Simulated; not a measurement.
# Eu2Au2In7Ga, PBE: a self-consistent calculation at fixed positions

Program: an electronic-structure code (development build), plane waves with its own PAW datasets. The cell is a crystal's, with a point defect. It was generated, and needn't be a real material.

## Input

Lengths are in Å, energies in eV and positions fractional. Keys for the starting density, mixing and convergence are left out.

```yaml
crystal:
  lattice:
    - [4.567688, 0.000389, -0.005893]
    - [2.283125, -8.428879, -0.014865]
    - [0.009651, -0.010553, -7.462219]
  atoms:
    - { symbol: Eu, position: [0.312245, 0.269784, 0.744288] }
    - { symbol: Eu, position: [0.637886, 0.76067, 0.231597] }
    - { symbol: Au, position: [0.743178, 0.551149, 0.758477] }
    - { symbol: Au, position: [0.264149, 0.452028, 0.249311] }
    - { symbol: In, position: [0.20317, 0.647778, 0.951467] }
    - { symbol: Ga, position: [0.809462, 0.356285, 0.443364] }
    - { symbol: In, position: [0.824742, 0.345621, 0.056586] }
    - { symbol: In, position: [0.220828, 0.64045, 0.549021] }
    - { symbol: In, position: [0.51268, 0.894335, 0.749655] }
    - { symbol: In, position: [0.423318, 0.137898, 0.234196] }
    - { symbol: In, position: [0.997635, 0.997893, 0.011745] }
    - { symbol: In, position: [0.004886, 0.992991, 0.487064] }
kpoints:
  mp_grid: { grid: [4, 2, 3], shift: [0.0, 0.0, 0.0] }
magnetization:
  spin_polarized: false
scf:
  occupations: { method: fermi_dirac }
  lower_state_search: "off"
hamiltonian:
  pseudopotentials: { kind: paw }
  xc: pbe
basis:
  ecutwfc: 420
```

## Result

- Free energy: -86790.4619 eV per cell, -7232.5385 eV per atom (its zero depends on the PAW datasets)
- Energy extrapolated to zero smearing: -86789.5591 eV per cell
- Valence electrons: 176
- k-points at the start of the run: 14
- Spin: not polarised

Electrons near each atom are the smooth valence density's integral over a sphere (radii in Å: Eu 1.40, Au 1.40, In 1.40, Ga 1.40). The spheres may overlap, only waves up to 11 Å⁻¹ are summed, and the values aren't ionic charges.

| Atom | Electrons |
|---|---|
| Eu 1 | 14.74 |
| Eu 2 | 14.74 |
| Au 3 | 17.93 |
| Au 4 | 17.95 |
| In 5 | 11.58 |
| Ga 6 | 11.87 |
| In 7 | 11.55 |
| In 8 | 11.53 |
| In 9 | 11.47 |
| In 10 | 11.53 |
| In 11 | 11.48 |
| In 12 | 11.43 |

Long-wave Fourier components of the smooth valence density, as its integral over the cell times exp(-iG·r), in electrons:

| h k l | d, Å | Re | Im |
|---|---|---|---|
| 0 1 0 | 8.429 | -22.7 | -1.32 |
| 0 0 1 | 7.462 | 3.00 | -2.91 |
| 0 1 1 | 5.595 | -7.33 | -0.53 |
| 0 1 -1 | 5.579 | 9.84 | 3.69 |
| 1 0 0 | 4.409 | -0.67 | -6.21 |
| 1 1 0 | 4.409 | -3.71 | -4.85 |
| 0 2 0 | 4.215 | 9.40 | 5.75 |
| 1 1 1 | 3.801 | 9.97 | -2.28 |
| 1 0 1 | 3.799 | -2.21 | 0.81 |
| 1 0 -1 | 3.793 | 1.75 | 1.13 |
| 1 1 -1 | 3.790 | -15.8 | 2.24 |
| 0 0 2 | 3.731 | -20.9 | -3.06 |
| 0 2 1 | 3.674 | 6.93 | -0.30 |
| 0 2 -1 | 3.665 | -10.8 | -5.67 |

This state isn't known to be the ground state.
